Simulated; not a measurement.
# Pt4Sc4Ge4, r2SCAN with spin-orbit coupling: a self-consistent calculation at fixed positions

Program: an electronic-structure code (development build), plane waves with its own PAW datasets. The cell is a known structure type with other elements put in, at an estimated volume. It was generated, and needn't be a real material.

## Input

Lengths are in Å, energies in eV and positions fractional. Keys for the starting density, mixing and convergence are left out.

```yaml
crystal:
  lattice:
    - [6.819805, 0.0, 0.0]
    - [0.0, 4.071745, 0.0]
    - [0.0, 0.0, 7.850955]
  atoms:
    - { symbol: Pt, position: [0.14473, 0.25, 0.06331] }
    - { symbol: Pt, position: [0.35527, 0.75, 0.56331] }
    - { symbol: Pt, position: [0.64473, 0.25, 0.43669] }
    - { symbol: Pt, position: [0.85527, 0.75, 0.93669] }
    - { symbol: Sc, position: [0.02709, 0.25, 0.68275] }
    - { symbol: Sc, position: [0.47291, 0.75, 0.18275] }
    - { symbol: Sc, position: [0.52709, 0.25, 0.81725] }
    - { symbol: Sc, position: [0.97291, 0.75, 0.31725] }
    - { symbol: Ge, position: [0.25502, 0.25, 0.3786] }
    - { symbol: Ge, position: [0.24498, 0.75, 0.8786] }
    - { symbol: Ge, position: [0.75502, 0.25, 0.1214] }
    - { symbol: Ge, position: [0.74498, 0.75, 0.6214] }
kpoints:
  mp_grid: { grid: [3, 5, 3], shift: [0.0, 0.5, 0.0] }
magnetization:
  noncollinear: true
  spin_orbit: true
scf:
  occupations: { method: gaussian, width: 0.0321 }
hamiltonian:
  pseudopotentials: { kind: paw_fr }
  xc: r2scan
basis:
  ecutwfc: 500
```

## Result

- Free energy: -75820.6004 eV per cell, -6318.3834 eV per atom (its zero depends on the PAW datasets)
- Energy extrapolated to zero smearing: -75820.5970 eV per cell
- Valence electrons: 172
- k-points at the start of the run: 12
- Spin: spinor wavefunctions, with every site's spin moment under 0.01 μB

Electrons near each atom are the smooth valence density's integral over a sphere (radii in Å: Pt 1.40, Sc 1.40, Ge 1.40). The spheres may overlap, only waves up to 11 Å⁻¹ are summed, and the values aren't ionic charges.

| Atom | Electrons |
|---|---|
| Pt 1 | 17.06 |
| Pt 2 | 17.06 |
| Pt 3 | 17.06 |
| Pt 4 | 17.06 |
| Sc 5 | 9.40 |
| Sc 6 | 9.40 |
| Sc 7 | 9.40 |
| Sc 8 | 9.40 |
| Ge 9 | 13.20 |
| Ge 10 | 13.20 |
| Ge 11 | 13.20 |
| Ge 12 | 13.20 |

Long-wave Fourier components of the smooth valence density, as its integral over the cell times exp(-iG·r), in electrons:

| h k l | d, Å | Re | Im |
|---|---|---|---|
| 1 0 1 | 5.149 | 20.9 | 0.00 |
| 1 0 -1 | 5.149 | 20.9 | 0.00 |
| 0 0 2 | 3.925 | 19.0 | 0.00 |
| 0 1 1 | 3.615 | -22.8 | 0.00 |
| 0 1 -1 | 3.615 | 22.8 | 0.00 |
| 2 0 0 | 3.410 | -27.1 | 0.00 |
| 1 0 2 | 3.402 | 10.5 | 0.00 |
| 1 0 -2 | 3.402 | -10.5 | 0.00 |
| 1 1 1 | 3.194 | -2.65 | 0.00 |
| 1 1 -1 | 3.194 | -2.65 | 0.00 |
| 1 -1 1 | 3.194 | 2.65 | 0.00 |
| 1 -1 -1 | 3.194 | 2.65 | 0.00 |
| 2 0 1 | 3.128 | -7.35 | 0.00 |
| 2 0 -1 | 3.128 | 7.35 | 0.00 |

This state isn't known to be the ground state.
